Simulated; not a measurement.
# La2Fe2As2O2, r2SCAN +U: a self-consistent calculation at fixed positions

Program: an electronic-structure code (development build), plane waves with its own PAW datasets. The cell matches entry 4107570 of the Crystallography Open Database, at 0.999 times its volume per atom.

## Input

Lengths are in Å, energies in eV and positions fractional. Keys for the starting density, mixing and convergence are left out.

```yaml
crystal:
  lattice:
    - [4.03425379, 0.0, 0.0]
    - [0.0, 4.03425379, 0.0]
    - [0.0, 0.0, 8.73856882]
  atoms:
    - { symbol: La, position: [0.25, 0.25, 0.14154] }
    - { symbol: La, position: [0.75, 0.75, 0.85846] }
    - { symbol: Fe, position: [0.75, 0.25, 0.5] }
    - { symbol: Fe, position: [0.25, 0.75, 0.5] }
    - { symbol: As, position: [0.25, 0.25, 0.6512] }
    - { symbol: As, position: [0.75, 0.75, 0.3488] }
    - { symbol: O, position: [0.75, 0.25, 0.0] }
    - { symbol: O, position: [0.25, 0.75, 0.0] }
kpoints:
  mp_grid: { grid: [5, 5, 2], shift: [0.0, 0.0, 0.5] }
magnetization:
  spin_polarized: true
scf:
  occupations: { method: fermi_dirac }
hamiltonian:
  pseudopotentials: { kind: paw }
  xc: r2scan
  hubbard: { projectors: atomic, sites: [{ species: Fe, l: d, u_eff: 6.98 }] }
total_charge: -2
basis:
  ecutwfc: 500
```

## Result

- Free energy: -32346.0430 eV per cell, -4043.2554 eV per atom (its zero depends on the PAW datasets)
- Energy extrapolated to zero smearing: -32346.0402 eV per cell
- Valence electrons: 98
- k-points at the start of the run: 25 (the crystal's symmetry wasn't imposed)
- Spin: collinear
- Total spin moment of the cell: about 0.0 μB

Electrons near each atom are the smooth valence density's integral over a sphere (radii in Å: La 1.40, Fe 1.40, As 1.40, O 0.95). The spheres may overlap, only waves up to 11 Å⁻¹ are summed, and the values aren't ionic charges. The spin moments are the program's own, from other spheres that don't overlap.

| Atom | Electrons | Spin moment, μB |
|---|---|---|
| La 1 | 8.43 | 0.00 |
| La 2 | 8.43 | 0.00 |
| Fe 3 | 15.88 | 2.69 |
| Fe 4 | 15.88 | -2.69 |
| As 5 | 14.62 | 0.01 |
| As 6 | 14.62 | -0.01 |
| O 7 | 5.82 | 0.00 |
| O 8 | 5.82 | 0.00 |

Long-wave Fourier components of the smooth valence density, as its integral over the cell times exp(-iG·r), in electrons:

| h k l | d, Å | Re | Im |
|---|---|---|---|
| 0 0 1 | 8.739 | -23.5 | 0.00 |
| 0 0 2 | 4.369 | 26.9 | 0.00 |
| 0 1 1 | 3.663 | 10.3 | 0.00 |
| 0 1 -1 | 3.663 | -10.3 | 0.00 |
| 1 0 1 | 3.663 | 10.3 | 0.00 |
| 1 0 -1 | 3.663 | -10.3 | 0.00 |
| 0 1 2 | 2.964 | -26.7 | 0.00 |
| 0 1 -2 | 2.964 | 26.7 | 0.00 |
| 1 0 2 | 2.964 | -26.8 | 0.00 |
| 1 0 -2 | 2.964 | 26.8 | 0.00 |
| 0 0 3 | 2.913 | -1.44 | 0.00 |
| 1 1 0 | 2.853 | 4.24 | 0.00 |
| 1 -1 0 | 2.853 | -4.24 | 0.00 |
| 1 1 1 | 2.712 | -6.41 | 0.00 |

This state isn't known to be the ground state.
